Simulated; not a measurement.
# CuLa2Se2O2, r2SCAN: a self-consistent calculation at fixed positions

Program: an electronic-structure code (development build), plane waves with its own PAW datasets. The cell is a crystal's, with a point defect. It was generated, and needn't be a real material.

## Input

Lengths are in Å, energies in eV and positions fractional. Keys for the starting density, mixing and convergence are left out.

```yaml
crystal:
  lattice:
    - [4.12766, 0.003346, -0.00228]
    - [0.003346, 4.162176, 0.003115]
    - [-0.004931, 0.006738, 8.933257]
  atoms:
    - { symbol: Cu, position: [0.28961, 0.773718, 0.530653] }
    - { symbol: La, position: [0.289052, 0.285801, 0.13772] }
    - { symbol: La, position: [0.74446, 0.784628, 0.864922] }
    - { symbol: Se, position: [0.22537, 0.236689, 0.662115] }
    - { symbol: Se, position: [0.77302, 0.814677, 0.326521] }
    - { symbol: O, position: [0.266352, 0.745296, 0.00382] }
    - { symbol: O, position: [0.736551, 0.253286, 0.977362] }
kpoints:
  mp_grid: { grid: [4, 4, 2], shift: [0.0, 0.0, 0.0] }
magnetization:
  spin_polarized: false
scf:
  occupations: { method: gaussian, width: 0.0186 }
  lower_state_search: "off"
hamiltonian:
  pseudopotentials: { kind: paw }
  xc: r2scan
total_charge: -2
basis:
  ecutwfc: 500
```

## Result

- Free energy: -31244.7194 eV per cell, -4463.5313 eV per atom (its zero depends on the PAW datasets)
- Energy extrapolated to zero smearing: -31244.7187 eV per cell
- Valence electrons: 87
- k-points at the start of the run: 20
- Spin: not polarised

Electrons near each atom are the smooth valence density's integral over a sphere (radii in Å: Cu 1.40, La 1.40, Se 1.40, O 0.95). The spheres may overlap, only waves up to 11 Å⁻¹ are summed, and the values aren't ionic charges.

| Atom | Electrons |
|---|---|
| Cu 1 | 18.59 |
| La 2 | 8.37 |
| La 3 | 8.44 |
| Se 4 | 15.28 |
| Se 5 | 15.15 |
| O 6 | 5.78 |
| O 7 | 5.80 |

Long-wave Fourier components of the smooth valence density, as its integral over the cell times exp(-iG·r), in electrons:

| h k l | d, Å | Re | Im |
|---|---|---|---|
| 0 0 1 | 8.933 | -8.94 | 3.58 |
| 0 0 2 | 4.467 | 10.5 | -6.01 |
| 0 1 0 | 4.162 | 8.38 | 15.3 |
| 1 0 0 | 4.128 | -2.88 | -15.6 |
| 0 1 1 | 3.775 | 4.98 | -15.3 |
| 0 1 -1 | 3.771 | -15.8 | -12.9 |
| 1 0 -1 | 3.749 | -15.2 | 15.9 |
| 1 0 1 | 3.745 | 15.3 | 16.1 |
| 0 1 2 | 3.047 | -20.3 | 16.6 |
| 0 1 -2 | 3.043 | 18.0 | 9.19 |
| 1 0 -2 | 3.033 | 27.9 | -16.5 |
| 1 0 2 | 3.030 | -39.3 | -12.6 |
| 0 0 3 | 2.978 | 11.4 | 12.1 |
| 1 1 0 | 2.933 | -4.54 | -0.11 |

This state isn't known to be the ground state.
